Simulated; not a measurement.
# Ba2Ti2O6, r2SCAN: a self-consistent calculation at fixed positions

Program: an electronic-structure code (development build), plane waves with its own PAW datasets. The cell matches entry 9015236 of the Crystallography Open Database, at 1.038 times its volume per atom.

## Input

Lengths are in Å, energies in eV and positions fractional. Keys for the starting density, mixing and convergence are left out.

```yaml
crystal:
  lattice:
    - [4.06455806, 4.05343191, 0.0]
    - [0.02221181, 4.06450745, 4.05342179]
    - [4.06455806, 0.01107553, 4.05342179]
  atoms:
    - { symbol: Ba, position: [0.0, 0.0, 0.0] }
    - { symbol: Ba, position: [0.5, 0.5, 0.5] }
    - { symbol: Ti, position: [0.24265, 0.24265, 0.24265] }
    - { symbol: Ti, position: [0.74265, 0.74265, 0.74265] }
    - { symbol: O, position: [0.49955, 0.00925, 0.00925] }
    - { symbol: O, position: [0.99955, 0.50925, 0.50925] }
    - { symbol: O, position: [0.00925, 0.49955, 0.00925] }
    - { symbol: O, position: [0.50925, 0.99955, 0.50925] }
    - { symbol: O, position: [0.00925, 0.00925, 0.49955] }
    - { symbol: O, position: [0.50925, 0.50925, 0.99955] }
kpoints:
  mp_grid: { grid: [4, 4, 4], shift: [0.5, 0.5, 0.5] }
magnetization:
  spin_polarized: true
scf:
  occupations: { method: methfessel_paxton, width: 0.2707 }
hamiltonian:
  pseudopotentials: { kind: paw }
  xc: r2scan
basis:
  ecutwfc: 500
```

## Result

- Free energy: -20367.6257 eV per cell, -2036.7626 eV per atom (its zero depends on the PAW datasets)
- Energy extrapolated to zero smearing: -20367.6257 eV per cell
- Valence electrons: 80
- k-points at the start of the run: 10
- Spin: collinear, with every site's spin moment under 0.01 μB

Electrons near each atom are the smooth valence density's integral over a sphere (radii in Å: Ba 1.40, Ti 1.40, O 0.95). The spheres may overlap, only waves up to 11 Å⁻¹ are summed, and the values aren't ionic charges.

| Atom | Electrons |
|---|---|
| Ba 1 | 7.41 |
| Ba 2 | 7.41 |
| Ti 3 | 11.69 |
| Ti 4 | 11.69 |
| O 5 | 5.73 |
| O 6 | 5.73 |
| O 7 | 5.73 |
| O 8 | 5.73 |
| O 9 | 5.73 |
| O 10 | 5.73 |

Long-wave Fourier components of the smooth valence density, as its integral over the cell times exp(-iG·r), in electrons:

| h k l | d, Å | Re | Im |
|---|---|---|---|
| 1 0 1 | 4.053 | -17.1 | -1.70 |
| 1 1 0 | 4.053 | -17.1 | -1.70 |
| 0 1 1 | 4.053 | -17.1 | -1.70 |
| 1 2 1 | 2.870 | 11.2 | 4.68 |
| 2 1 1 | 2.870 | 11.2 | 4.68 |
| 1 1 2 | 2.870 | 11.2 | 4.68 |
| 0 1 -1 | 2.862 | 11.2 | 0.00 |
| 1 0 -1 | 2.862 | 11.2 | 0.00 |
| 1 -1 0 | 2.862 | 11.2 | 0.00 |
| 2 2 2 | 2.347 | 14.4 | -8.29 |
| 0 2 0 | 2.338 | 14.4 | -2.77 |
| 2 0 0 | 2.338 | 14.4 | -2.77 |
| 0 0 2 | 2.338 | 14.4 | -2.77 |
| 2 0 2 | 2.027 | 29.9 | -1.08 |

This state isn't known to be the ground state.
